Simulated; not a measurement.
# Rb2Er2Cd2S6, PBE: a self-consistent calculation at fixed positions

Program: an electronic-structure code (development build), plane waves with its own PAW datasets. The cell is a known structure type with other elements put in, then strained and with its atoms displaced. It was generated, and needn't be a real material.

## Input

Lengths are in Å, energies in eV and positions fractional. Keys for the starting density, mixing and convergence are left out.

```yaml
crystal:
  lattice:
    - [4.154689, -0.017236, 0.015496]
    - [2.10981, -7.871321, 0.012433]
    - [-0.040648, 0.006524, -10.891236]
  atoms:
    - { symbol: Rb, position: [0.235482, 0.530854, 0.74027] }
    - { symbol: Rb, position: [0.783449, 0.527869, 0.255632] }
    - { symbol: Er, position: [0.98462, 0.006722, 0.50439] }
    - { symbol: Er, position: [0.003414, 0.012529, 0.996088] }
    - { symbol: Cd, position: [0.50577, 0.05928, 0.255773] }
    - { symbol: Cd, position: [0.528769, 0.9029, 0.747858] }
    - { symbol: S, position: [0.081344, 0.854685, 0.27514] }
    - { symbol: S, position: [0.970753, 0.151082, 0.733933] }
    - { symbol: S, position: [0.352311, 0.249115, 0.455174] }
    - { symbol: S, position: [0.65286, 0.752104, 0.950325] }
    - { symbol: S, position: [0.62399, 0.756324, 0.551282] }
    - { symbol: S, position: [0.363494, 0.208578, 0.055149] }
kpoints:
  mp_grid: { grid: [5, 3, 2], shift: [0.0, 0.0, 0.0] }
magnetization:
  spin_polarized: false
scf:
  occupations: { method: fermi_dirac }
  lower_state_search: "off"
hamiltonian:
  pseudopotentials: { kind: paw }
  xc: pbe
basis:
  ecutwfc: 420
```

## Result

- Free energy: -52642.5387 eV per cell, -4386.8782 eV per atom (its zero depends on the PAW datasets)
- Energy extrapolated to zero smearing: -52641.9205 eV per cell
- Valence electrons: 138
- k-points at the start of the run: 16
- Spin: not polarised

Electrons near each atom are the smooth valence density's integral over a sphere (radii in Å: Rb 1.40, Er 1.40, Cd 1.40, S 1.32). The spheres may overlap, only waves up to 11 Å⁻¹ are summed, and the values aren't ionic charges.

| Atom | Electrons |
|---|---|
| Rb 1 | 7.45 |
| Rb 2 | 7.44 |
| Er 3 | 19.88 |
| Er 4 | 19.89 |
| Cd 5 | 18.77 |
| Cd 6 | 18.79 |
| S 7 | 5.29 |
| S 8 | 5.21 |
| S 9 | 5.20 |
| S 10 | 5.23 |
| S 11 | 5.28 |
| S 12 | 5.36 |

Long-wave Fourier components of the smooth valence density, as its integral over the cell times exp(-iG·r), in electrons:

| h k l | d, Å | Re | Im |
|---|---|---|---|
| 0 0 1 | 10.891 | -3.35 | 1.20 |
| 0 1 0 | 7.862 | 66.0 | 4.35 |
| 0 1 -1 | 6.378 | 15.2 | 0.81 |
| 0 1 1 | 6.371 | -15.0 | -2.11 |
| 0 0 2 | 5.446 | -4.27 | 0.30 |
| 0 1 -2 | 4.479 | 15.7 | -7.97 |
| 0 1 2 | 4.474 | 13.2 | -7.01 |
| 1 1 0 | 4.025 | -2.97 | -2.68 |
| 1 0 0 | 4.008 | 1.53 | 3.20 |
| 0 2 0 | 3.931 | 43.2 | -5.44 |
| 1 1 -1 | 3.785 | -9.55 | -5.95 |
| 1 0 -1 | 3.770 | -2.11 | -1.85 |
| 1 1 1 | 3.766 | 7.96 | 0.01 |
| 1 0 1 | 3.753 | 2.49 | -0.24 |

This state isn't known to be the ground state.
